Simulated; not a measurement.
# Eu, a composed functional: a self-consistent calculation at fixed positions

Program: an electronic-structure code (development build), plane waves with its own PAW datasets. The system is an isolated atom, molecule or cluster in a periodic box.

## Input

Lengths are in Å, energies in eV and positions fractional. Keys for the starting density, mixing and convergence are left out.

```yaml
crystal:
  lattice:
    - [8.341487, 0.0, 0.0]
    - [0.0, 10.58259, 0.0]
    - [0.0, 0.0, 11.575322]
  atoms:
    - { symbol: Eu, position: [0.612401, 0.572076, 0.133431] }
kpoints:
  mp_grid: { grid: [1, 1, 1], shift: [0.0, 0.0, 0.0] }
magnetization:
  spin_polarized: false
scf:
  occupations: { method: methfessel_paxton, width: 0.0403 }
  lower_state_search: "off"
hamiltonian:
  pseudopotentials: { kind: paw }
  xc:
    exchange: { pbe: { weight: 1.0, kappa: 1.061, mu: 0.1677 } }
    correlation: pbesol
basis:
  ecutwfc: 420
```

## Result

- Free energy: -8711.3417 eV per cell, -8711.3417 eV per atom (its zero depends on the PAW datasets)
- Energy extrapolated to zero smearing: -8711.3372 eV per cell
- Valence electrons: 17
- k-points at the start of the run: 1
- Spin: not polarised

Electrons near each atom are the smooth valence density's integral over a sphere (radii in Å: Eu 1.40). The spheres may overlap, only waves up to 11 Å⁻¹ are summed, and the values aren't ionic charges.

| Atom | Electrons |
|---|---|
| Eu 1 | 14.66 |

Long-wave Fourier components of the smooth valence density, as its integral over the cell times exp(-iG·r), in electrons:

| h k l | d, Å | Re | Im |
|---|---|---|---|
| 0 0 1 | 11.575 | 10.7 | -11.9 |
| 0 1 0 | 10.583 | -14.3 | 6.96 |
| 1 0 0 | 8.341 | -11.6 | 9.90 |
| 0 1 1 | 7.810 | -4.17 | 14.5 |
| 0 1 -1 | 7.810 | -14.0 | -5.68 |
| 1 0 1 | 6.767 | -0.38 | 14.6 |
| 1 0 -1 | 6.767 | -14.4 | -1.92 |
| 1 1 0 | 6.551 | 5.78 | -13.2 |
| 1 -1 0 | 6.551 | 14.0 | -3.62 |
| 0 0 2 | 5.788 | -1.48 | -13.9 |
| 1 1 1 | 5.701 | -5.73 | -12.6 |
| 1 1 -1 | 5.701 | 13.1 | -4.36 |
| 1 -1 1 | 5.701 | 6.38 | -12.3 |
| 1 -1 -1 | 5.701 | 11.5 | 7.64 |

A later search on this cell and these settings reached a state 80 meV per atom lower, so the state above isn't the ground state.
